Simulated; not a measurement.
# CdBrS, PBE: a self-consistent calculation at fixed positions

Program: an electronic-structure code (development build), plane waves with its own PAW datasets. The system is an isolated atom, molecule or cluster in a periodic box.

## Input

Lengths are in Å, energies in eV and positions fractional. Keys for the starting density, mixing and convergence are left out.

```yaml
crystal:
  lattice:
    - [12.081035, 0.0, 0.0]
    - [0.0, 8.77077, 0.0]
    - [0.0, 0.0, 8.423989]
  atoms:
    - { symbol: Cd, position: [0.482568838, 0.492559946, 0.504413296] }
    - { symbol: Br, position: [0.691471042, 0.575026007, 0.442468449] }
    - { symbol: S, position: [0.308528958, 0.424973993, 0.557531551] }
  symmetry: { detect: false, time_reversal: true }
kpoints:
  mp_grid: { grid: [1, 1, 1], shift: [0.0, 0.0, 0.0] }
magnetization:
  spin_polarized: false
scf:
  occupations: { method: fermi_dirac }
  lower_state_search: "off"
hamiltonian:
  pseudopotentials: { kind: paw }
  xc: pbe
basis:
  ecutwfc: 420
```

## Result

- Free energy: -11938.7186 eV per cell, -3979.5729 eV per atom (its zero depends on the PAW datasets)
- Energy extrapolated to zero smearing: -11938.6022 eV per cell
- Valence electrons: 33
- k-points at the start of the run: 1
- Spin: not polarised

Electrons near each atom are the smooth valence density's integral over a sphere (radii in Å: Cd 1.40, Br 1.40, S 1.32). The spheres may overlap, only waves up to 11 Å⁻¹ are summed, and the values aren't ionic charges.

| Atom | Electrons |
|---|---|
| Cd 1 | 18.73 |
| Br 2 | 5.94 |
| S 3 | 5.09 |

Long-wave Fourier components of the smooth valence density, as its integral over the cell times exp(-iG·r), in electrons:

| h k l | d, Å | Re | Im |
|---|---|---|---|
| 1 0 0 | 12.081 | -23.5 | -1.19 |
| 0 1 0 | 8.771 | -29.3 | -0.47 |
| 0 0 1 | 8.424 | -29.7 | 0.21 |
| 1 1 0 | 7.098 | 16.8 | 1.99 |
| 1 -1 0 | 7.098 | 26.6 | 0.60 |
| 1 0 1 | 6.910 | 25.5 | 0.88 |
| 1 0 -1 | 6.910 | 18.0 | 1.66 |
| 0 1 1 | 6.076 | 28.3 | 0.26 |
| 0 1 -1 | 6.076 | 24.8 | 0.77 |
| 2 0 0 | 6.040 | 9.20 | 3.30 |
| 1 1 1 | 5.428 | -19.7 | -1.54 |
| 1 1 -1 | 5.428 | -12.4 | -2.52 |
| 1 -1 1 | 5.428 | -26.6 | -0.36 |
| 1 -1 -1 | 5.428 | -21.8 | -0.95 |

This state isn't known to be the ground state.
